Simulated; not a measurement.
# U2O4, r2SCAN +U: a self-consistent calculation at fixed positions

Program: an electronic-structure code (development build), plane waves with its own PAW datasets. The cell is a known structure type with other elements put in, at an estimated volume. It was generated, and needn't be a real material.

## Input

Lengths are in Å, energies in eV and positions fractional. Keys for the starting density, mixing and convergence are left out.

```yaml
crystal:
  lattice:
    - [2.78680356, 2.78680356, 0.0]
    - [-2.78680356, 2.78680356, 0.0]
    - [0.0, 0.0, 5.57360712]
  atoms:
    - { symbol: U, position: [0.0, 0.0, 0.0], spin: 2.0 }
    - { symbol: U, position: [0.5, 0.5, 0.5], spin: 2.0 }
    - { symbol: O, position: [0.5, 0.0, 0.25] }
    - { symbol: O, position: [0.0, 0.5, 0.75] }
    - { symbol: O, position: [0.5, 0.0, 0.75] }
    - { symbol: O, position: [0.0, 0.5, 0.25] }
kpoints:
  mp_grid: { grid: [5, 5, 3], shift: [0.5, 0.5, 0.0] }
magnetization:
  spin_polarized: true
scf:
  occupations: { method: fermi_dirac }
hamiltonian:
  pseudopotentials: { kind: paw }
  xc: r2scan
  hubbard:
    projectors: all-electron-ortho-atomic
    sites: [{ species: U, l: f, u_eff: 6.22 }]
basis:
  ecutwfc: 500
```

## Result

- Free energy: -30480.4060 eV per cell, -5080.0677 eV per atom (its zero depends on the PAW datasets)
- Energy extrapolated to zero smearing: -30480.4060 eV per cell
- Valence electrons: 52
- k-points at the start of the run: 38 (the crystal's symmetry wasn't imposed)
- Spin: collinear
- Total spin moment of the cell: about 4.0 μB

Electrons near each atom are the smooth valence density's integral over a sphere (radii in Å: U 1.40, O 0.95). The spheres may overlap, only waves up to 11 Å⁻¹ are summed, and the values aren't ionic charges. The spin moments are the program's own, from other spheres that don't overlap.

| Atom | Electrons | Spin moment, μB |
|---|---|---|
| U 1 | 10.68 | 1.77 |
| U 2 | 10.68 | 1.77 |
| O 3 | 5.77 | -0.01 |
| O 4 | 5.77 | -0.01 |
| O 5 | 5.77 | -0.01 |
| O 6 | 5.77 | -0.01 |

Long-wave Fourier components of the smooth valence density, as the integral over the cell of the density times exp(-iG·r), in electrons:

| h k l | d, Å | Re | Im |
|---|---|---|---|
| 0 1 1 | 3.218 | 12.1 | 0.00 |
| 0 1 -1 | 3.218 | 12.1 | 0.00 |
| 1 0 1 | 3.218 | 12.1 | 0.00 |
| 1 0 -1 | 3.218 | 12.1 | 0.00 |
| 0 0 2 | 2.787 | -7.96 | 0.00 |
| 1 1 0 | 2.787 | -7.95 | 0.00 |
| 1 -1 0 | 2.787 | -7.95 | 0.00 |
| 1 1 1 | 2.493 | -0.04 | 0.00 |
| 1 1 -1 | 2.493 | 0.02 | 0.00 |
| 1 -1 1 | 2.493 | 0.04 | 0.00 |
| 1 -1 -1 | 2.493 | -0.02 | 0.00 |
| 0 1 2 | 2.275 | -0.06 | 0.00 |
| 0 1 -2 | 2.275 | 0.06 | 0.00 |
| 0 2 0 | 1.971 | 15.8 | 0.00 |

This state isn't known to be the ground state. An open f shell has many self-consistent states, and a run often ends in a higher one.
